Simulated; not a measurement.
# Ru4Sb4, r2SCAN with spin-orbit coupling: a self-consistent calculation at fixed positions

Program: an electronic-structure code (development build), plane waves with its own PAW datasets. The cell is strained, with displaced atoms. It was generated, and needn't be a real material.

## Input

Lengths are in Å, energies in eV and positions fractional. Keys for the starting density, mixing and convergence are left out.

```yaml
crystal:
  lattice:
    - [5.896911, 0.060207, 0.036414]
    - [0.037395, 3.645692, -0.08019]
    - [0.040194, -0.142514, 6.418703]
  atoms:
    - { symbol: Ru, position: [0.972157, 0.277008, 0.163258] }
    - { symbol: Ru, position: [0.497439, 0.784895, 0.653244] }
    - { symbol: Ru, position: [0.471918, 0.216177, 0.293073] }
    - { symbol: Ru, position: [0.976024, 0.81489, 0.781124] }
    - { symbol: Sb, position: [0.196341, 0.230206, 0.561744] }
    - { symbol: Sb, position: [0.316098, 0.740948, 0.078903] }
    - { symbol: Sb, position: [0.687978, 0.287189, 0.94429] }
    - { symbol: Sb, position: [0.824411, 0.654856, 0.428023] }
kpoints:
  mp_grid: { grid: [3, 5, 3], shift: [0.5, 0.5, 0.5] }
magnetization:
  noncollinear: true
  spin_orbit: true
scf:
  occupations: { method: fermi_dirac }
hamiltonian:
  pseudopotentials: { kind: paw_fr }
  xc: r2scan
basis:
  ecutwfc: 500
```

## Result

- Free energy: -49486.8664 eV per cell, -6185.8583 eV per atom (its zero depends on the PAW datasets)
- Energy extrapolated to zero smearing: -49486.7758 eV per cell
- Valence electrons: 124
- k-points at the start of the run: 23
- Spin: spinor wavefunctions, with every site's spin moment under 0.01 μB

Electrons near each atom are the smooth valence density's integral over a sphere (radii in Å: Ru 1.40, Sb 1.40). The spheres may overlap, only waves up to 11 Å⁻¹ are summed, and the values aren't ionic charges.

| Atom | Electrons |
|---|---|
| Ru 1 | 15.78 |
| Ru 2 | 15.40 |
| Ru 3 | 15.73 |
| Ru 4 | 15.46 |
| Sb 5 | 13.64 |
| Sb 6 | 13.49 |
| Sb 7 | 13.72 |
| Sb 8 | 13.69 |

Long-wave Fourier components of the smooth valence density, as its integral over the cell times exp(-iG·r), in electrons:

| h k l | d, Å | Re | Im |
|---|---|---|---|
| 0 0 1 | 6.414 | -1.88 | -2.76 |
| 1 0 0 | 5.896 | -0.18 | 1.33 |
| 1 0 1 | 4.369 | 1.15 | 6.84 |
| 1 0 -1 | 4.312 | 5.12 | 0.61 |
| 0 1 0 | 3.642 | 0.01 | -2.26 |
| 0 1 -1 | 3.229 | 20.8 | -12.9 |
| 0 0 2 | 3.207 | -2.09 | -10.7 |
| 1 1 0 | 3.128 | -2.98 | -7.97 |
| 0 1 1 | 3.109 | -21.7 | 2.26 |
| 1 -1 0 | 3.070 | -3.01 | -6.50 |
| 2 0 0 | 2.948 | 12.6 | 11.8 |
| 1 1 -1 | 2.847 | 33.9 | -1.18 |
| 1 0 2 | 2.833 | -22.9 | 1.31 |
| 1 -1 1 | 2.818 | -25.2 | 12.7 |

This state isn't known to be the ground state.
